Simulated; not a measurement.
# La4O4I4, PBEsol: a self-consistent calculation at fixed positions

Program: an electronic-structure code (development build), plane waves with its own PAW datasets. The cell is strained, with displaced atoms. It was generated, and needn't be a real material.

## Input

Lengths are in Å, energies in eV and positions fractional. Keys for the starting density, mixing and convergence are left out.

```yaml
crystal:
  lattice:
    - [8.537847, 0.029867, -0.106898]
    - [0.014934, 4.103477, -0.051004]
    - [4.151217, -0.097389, 9.384564]
  atoms:
    - { symbol: La, position: [0.423795, 0.495033, 0.138078] }
    - { symbol: La, position: [0.931065, 0.512507, 0.139157] }
    - { symbol: La, position: [0.317972, 0.007258, 0.867048] }
    - { symbol: La, position: [0.807376, 0.995859, 0.868318] }
    - { symbol: O, position: [0.004779, 0.999424, 0.996015] }
    - { symbol: O, position: [0.494682, 0.012255, 0.000271] }
    - { symbol: O, position: [0.257237, 0.497304, 3.9e-05] }
    - { symbol: O, position: [0.755396, 0.504854, 0.991688] }
    - { symbol: I, position: [0.17319, 0.498662, 0.663774] }
    - { symbol: I, position: [0.666423, 0.50293, 0.661339] }
    - { symbol: I, position: [0.083326, 0.997542, 0.344544] }
    - { symbol: I, position: [0.581663, 0.021915, 0.338787] }
kpoints:
  mp_grid: { grid: [3, 5, 2], shift: [0.5, 0.5, 0.0] }
magnetization:
  spin_polarized: false
scf:
  occupations: { method: fermi_dirac, width: 0.143 }
  lower_state_search: "off"
hamiltonian:
  pseudopotentials: { kind: paw }
  xc: pbesol
basis:
  ecutwfc: 420
```

## Result

- Free energy: -56640.5468 eV per cell, -4720.0456 eV per atom (its zero depends on the PAW datasets)
- Energy extrapolated to zero smearing: -56640.5468 eV per cell
- Valence electrons: 136
- k-points at the start of the run: 16
- Spin: not polarised

Electrons near each atom are the smooth valence density's integral over a sphere (radii in Å: La 1.40, O 0.95, I 1.40). The spheres may overlap, only waves up to 11 Å⁻¹ are summed, and the values aren't ionic charges.

| Atom | Electrons |
|---|---|
| La 1 | 8.19 |
| La 2 | 8.13 |
| La 3 | 8.21 |
| La 4 | 8.20 |
| O 5 | 5.61 |
| O 6 | 5.64 |
| O 7 | 5.64 |
| O 8 | 5.63 |
| I 9 | 15.11 |
| I 10 | 15.11 |
| I 11 | 15.10 |
| I 12 | 15.10 |

Long-wave Fourier components of the smooth valence density, as the integral over the cell of the density times exp(-iG·r), in electrons:

| h k l | d, Å | Re | Im |
|---|---|---|---|
| 0 0 1 | 9.434 | 14.9 | 0.46 |
| 1 0 0 | 7.851 | -1.11 | -0.99 |
| 1 0 1 | 7.705 | -0.58 | -0.65 |
| 1 0 -1 | 5.124 | -0.03 | 0.27 |
| 1 0 2 | 5.004 | -0.07 | 0.39 |
| 0 0 2 | 4.717 | -4.84 | 1.56 |
| 2 0 1 | 4.268 | 0.01 | 1.41 |
| 0 1 0 | 4.103 | -0.11 | -1.55 |
| 2 0 0 | 3.925 | -1.70 | -24.0 |
| 2 0 2 | 3.853 | 2.06 | 24.5 |
| 0 1 -1 | 3.796 | 0.97 | 24.8 |
| 0 1 1 | 3.729 | -1.19 | -23.7 |
| 1 1 0 | 3.660 | -0.10 | 2.64 |
| 1 -1 1 | 3.627 | -1.50 | 1.62 |

This state isn't known to be the ground state.
